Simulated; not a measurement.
# ReK2I6, r2SCAN: a self-consistent calculation at fixed positions

Program: an electronic-structure code (development build), plane waves with its own PAW datasets. The cell is a slab in vacuum. It was generated, and needn't be a real material.

## Input

Lengths are in Å, energies in eV and positions fractional. Keys for the starting density, mixing and convergence are left out.

```yaml
crystal:
  lattice:
    - [7.969797, 0.0, 0.0]
    - [3.658179, 6.762014, 0.0]
    - [0.0, 0.0, 14.140045]
  atoms:
    - { symbol: Re, position: [0.22611, 0.334035, 0.395356] }
    - { symbol: K, position: [0.308952, 0.267383, 0.058121] }
    - { symbol: K, position: [0.96508, 0.993422, 0.28986] }
    - { symbol: I, position: [0.485483, 0.455579, 0.278212] }
    - { symbol: I, position: [0.792309, 0.294851, 0.061235] }
    - { symbol: I, position: [0.768065, 0.781257, 0.053517] }
    - { symbol: I, position: [0.425895, 0.034411, 0.268156] }
    - { symbol: I, position: [0.244766, 0.77135, 0.055081] }
    - { symbol: I, position: [0.944275, 0.489306, 0.287146] }
kpoints:
  mp_grid: { grid: [3, 3, 1], shift: [0.5, 0.0, 0.0] }
magnetization:
  spin_polarized: false
scf:
  occupations: { method: fermi_dirac }
  lower_state_search: "off"
hamiltonian:
  pseudopotentials: { kind: paw }
  xc: r2scan
basis:
  ecutwfc: 500
```

## Result

- Free energy: -59132.8721 eV per cell, -6570.3191 eV per atom (its zero depends on the PAW datasets)
- Energy extrapolated to zero smearing: -59132.6604 eV per cell
- Valence electrons: 135
- k-points at the start of the run: 5
- Spin: not polarised

Electrons near each atom are the smooth valence density's integral over a sphere (radii in Å: Re 1.40, K 1.40, I 1.40). The spheres may overlap, only waves up to 11 Å⁻¹ are summed, and the values aren't ionic charges.

| Atom | Electrons |
|---|---|
| Re 1 | 13.30 |
| K 2 | 7.79 |
| K 3 | 7.77 |
| I 4 | 15.01 |
| I 5 | 14.99 |
| I 6 | 14.97 |
| I 7 | 15.07 |
| I 8 | 15.01 |
| I 9 | 15.12 |

Long-wave Fourier components of the smooth valence density, as its integral over the cell times exp(-iG·r), in electrons:

| h k l | d, Å | Re | Im |
|---|---|---|---|
| 0 0 1 | 14.140 | 32.6 | -86.4 |
| 0 0 2 | 7.070 | -5.87 | -2.99 |
| 1 0 0 | 7.010 | -1.72 | -6.90 |
| 0 1 0 | 6.762 | -13.9 | -11.5 |
| 1 1 0 | 6.720 | -12.1 | 1.00 |
| 1 0 1 | 6.280 | -5.70 | 21.1 |
| 1 0 -1 | 6.280 | 7.49 | 11.4 |
| 0 1 1 | 6.100 | -5.19 | 28.3 |
| 0 1 -1 | 6.100 | 20.4 | 6.47 |
| 1 1 1 | 6.069 | 16.0 | 6.95 |
| 1 1 -1 | 6.069 | 16.2 | -15.6 |
| 1 0 2 | 4.978 | 25.1 | 4.74 |
| 1 0 -2 | 4.978 | -4.71 | 2.88 |
| 0 1 2 | 4.887 | 19.4 | 1.19 |

This state isn't known to be the ground state.
